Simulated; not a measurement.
# LiRhGa2, BLYP: a self-consistent calculation at fixed positions

Program: an electronic-structure code (development build), plane waves with its own PAW datasets. The cell is a known structure type with other elements put in, then strained and with its atoms displaced. It was generated, and needn't be a real material.

## Input

Lengths are in Å, energies in eV and positions fractional. Keys for the starting density, mixing and convergence are left out.

```yaml
crystal:
  lattice:
    - [0.002104, 3.013434, 3.008867]
    - [3.012148, -0.000232, 3.011203]
    - [3.011813, 3.015435, 0.000103]
  atoms:
    - { symbol: Li, position: [0.014229, 0.976053, 0.963982] }
    - { symbol: Rh, position: [0.555586, 0.485455, 0.467075] }
    - { symbol: Ga, position: [0.246543, 0.228159, 0.230891] }
    - { symbol: Ga, position: [0.799626, 0.759512, 0.704545] }
kpoints:
  mp_grid: { grid: [5, 5, 5], shift: [0.0, 0.0, 0.5] }
magnetization:
  spin_polarized: false
scf:
  occupations: { method: gaussian, width: 0.0795 }
  lower_state_search: "off"
hamiltonian:
  pseudopotentials: { kind: paw }
  xc: blyp
basis:
  ecutwfc: 420
```

## Result

- Free energy: -14209.3915 eV per cell, -3552.3479 eV per atom (its zero depends on the PAW datasets)
- Energy extrapolated to zero smearing: -14209.3895 eV per cell
- Valence electrons: 46
- k-points at the start of the run: 63
- Spin: not polarised

Electrons near each atom are the smooth valence density's integral over a sphere (radii in Å: Li 1.40, Rh 1.40, Ga 1.40). The spheres may overlap, only waves up to 11 Å⁻¹ are summed, and the values aren't ionic charges.

| Atom | Electrons |
|---|---|
| Li 1 | 3.17 |
| Rh 2 | 16.55 |
| Ga 3 | 12.31 |
| Ga 4 | 12.28 |

Long-wave Fourier components of the smooth valence density, as its integral over the cell times exp(-iG·r), in electrons:

| h k l | d, Å | Re | Im |
|---|---|---|---|
| 0 1 0 | 3.479 | -8.05 | -0.72 |
| 1 1 1 | 3.478 | -13.6 | 0.89 |
| 0 0 1 | 3.478 | -11.4 | -2.34 |
| 1 0 0 | 3.475 | -6.05 | 3.50 |
| 1 0 1 | 3.014 | -5.58 | -2.34 |
| 0 1 1 | 3.011 | -5.63 | -0.48 |
| 1 1 0 | 3.010 | -5.18 | -0.77 |
| 1 1 2 | 2.131 | 22.4 | 6.16 |
| 0 1 -1 | 2.131 | 22.9 | -3.29 |
| 1 -1 0 | 2.130 | 22.3 | -6.11 |
| 1 2 1 | 2.130 | 22.5 | 2.83 |
| 2 1 1 | 2.129 | 21.8 | -3.19 |
| 1 0 -1 | 2.128 | 20.8 | -9.11 |
| 1 0 2 | 1.818 | -4.33 | 0.15 |

This state isn't known to be the ground state.
